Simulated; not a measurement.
# Ge6Er6Ti4, a composed functional: a self-consistent calculation at fixed positions

Program: an electronic-structure code (development build), plane waves with its own PAW datasets. The cell is a known structure type with other elements put in, at an estimated volume. It was generated, and needn't be a real material.

## Input

Lengths are in Å, energies in eV and positions fractional. Keys for the starting density, mixing and convergence are left out.

```yaml
crystal:
  lattice:
    - [4.326528, 0.0, 0.0]
    - [2.163264, -5.169009, 0.0]
    - [0.0, 0.0, -14.19081]
  atoms:
    - { symbol: Ge, position: [0.848, 0.304, 0.75] }
    - { symbol: Ge, position: [0.152, 0.696, 0.25] }
    - { symbol: Er, position: [0.41515, 0.1697, 0.88946] }
    - { symbol: Er, position: [0.58485, 0.8303, 0.38946] }
    - { symbol: Er, position: [0.58485, 0.8303, 0.11054] }
    - { symbol: Er, position: [0.41515, 0.1697, 0.61054] }
    - { symbol: Ti, position: [0.70089, 0.59822, 0.898] }
    - { symbol: Ti, position: [0.29911, 0.40178, 0.398] }
    - { symbol: Ti, position: [0.29911, 0.40178, 0.102] }
    - { symbol: Ti, position: [0.70089, 0.59822, 0.602] }
    - { symbol: Ge, position: [0.122, 0.756, 0.96474] }
    - { symbol: Ge, position: [0.878, 0.244, 0.46474] }
    - { symbol: Ge, position: [0.878, 0.244, 0.03526] }
    - { symbol: Ge, position: [0.122, 0.756, 0.53526] }
    - { symbol: Er, position: [0.14125, 0.7175, 0.75] }
    - { symbol: Er, position: [0.85875, 0.2825, 0.25] }
kpoints:
  mp_grid: { grid: [5, 4, 2], shift: [0.5, 0.5, 0.0] }
magnetization:
  spin_polarized: false
scf:
  occupations: { method: fermi_dirac }
  lower_state_search: "off"
hamiltonian:
  pseudopotentials: { kind: paw }
  xc: { exchange: { slater: 0.68, rpw86: 0.32 }, correlation: lda }
basis:
  ecutwfc: 420
```

## Result

- Free energy: -107386.7472 eV per cell, -6711.6717 eV per atom (its zero depends on the PAW datasets)
- Energy extrapolated to zero smearing: -107385.1391 eV per cell
- Valence electrons: 264
- k-points at the start of the run: 20
- Spin: not polarised

Electrons near each atom are the smooth valence density's integral over a sphere (radii in Å: Ge 1.40, Er 1.40, Ti 1.40). The spheres may overlap, only waves up to 11 Å⁻¹ are summed, and the values aren't ionic charges.

| Atom | Electrons |
|---|---|
| Ge 1 | 13.25 |
| Ge 2 | 13.25 |
| Er 3 | 20.14 |
| Er 4 | 20.14 |
| Er 5 | 20.14 |
| Er 6 | 20.14 |
| Ti 7 | 11.14 |
| Ti 8 | 11.14 |
| Ti 9 | 11.14 |
| Ti 10 | 11.14 |
| Ge 11 | 13.27 |
| Ge 12 | 13.27 |
| Ge 13 | 13.27 |
| Ge 14 | 13.27 |
| Er 15 | 20.15 |
| Er 16 | 20.15 |

Long-wave Fourier components of the smooth valence density, as its integral over the cell times exp(-iG·r), in electrons:

| h k l | d, Å | Re | Im |
|---|---|---|---|
| 0 0 2 | 7.095 | 7.57 | 0.00 |
| 0 1 0 | 5.169 | -10.2 | 0.00 |
| 0 1 1 | 4.857 | 3.86 | 0.00 |
| 0 1 -1 | 4.857 | -3.86 | 0.00 |
| 0 1 2 | 4.178 | 13.8 | 0.00 |
| 0 1 -2 | 4.178 | 13.8 | 0.00 |
| 1 0 0 | 3.991 | -2.65 | 0.00 |
| 1 1 0 | 3.991 | -2.65 | 0.00 |
| 1 0 1 | 3.842 | 16.5 | 0.00 |
| 1 0 -1 | 3.842 | -16.5 | 0.00 |
| 1 1 1 | 3.842 | -16.5 | 0.00 |
| 1 1 -1 | 3.842 | 16.5 | 0.00 |
| 0 0 4 | 3.548 | -7.46 | 0.00 |
| 0 1 3 | 3.490 | 15.9 | 0.00 |

This state isn't known to be the ground state.
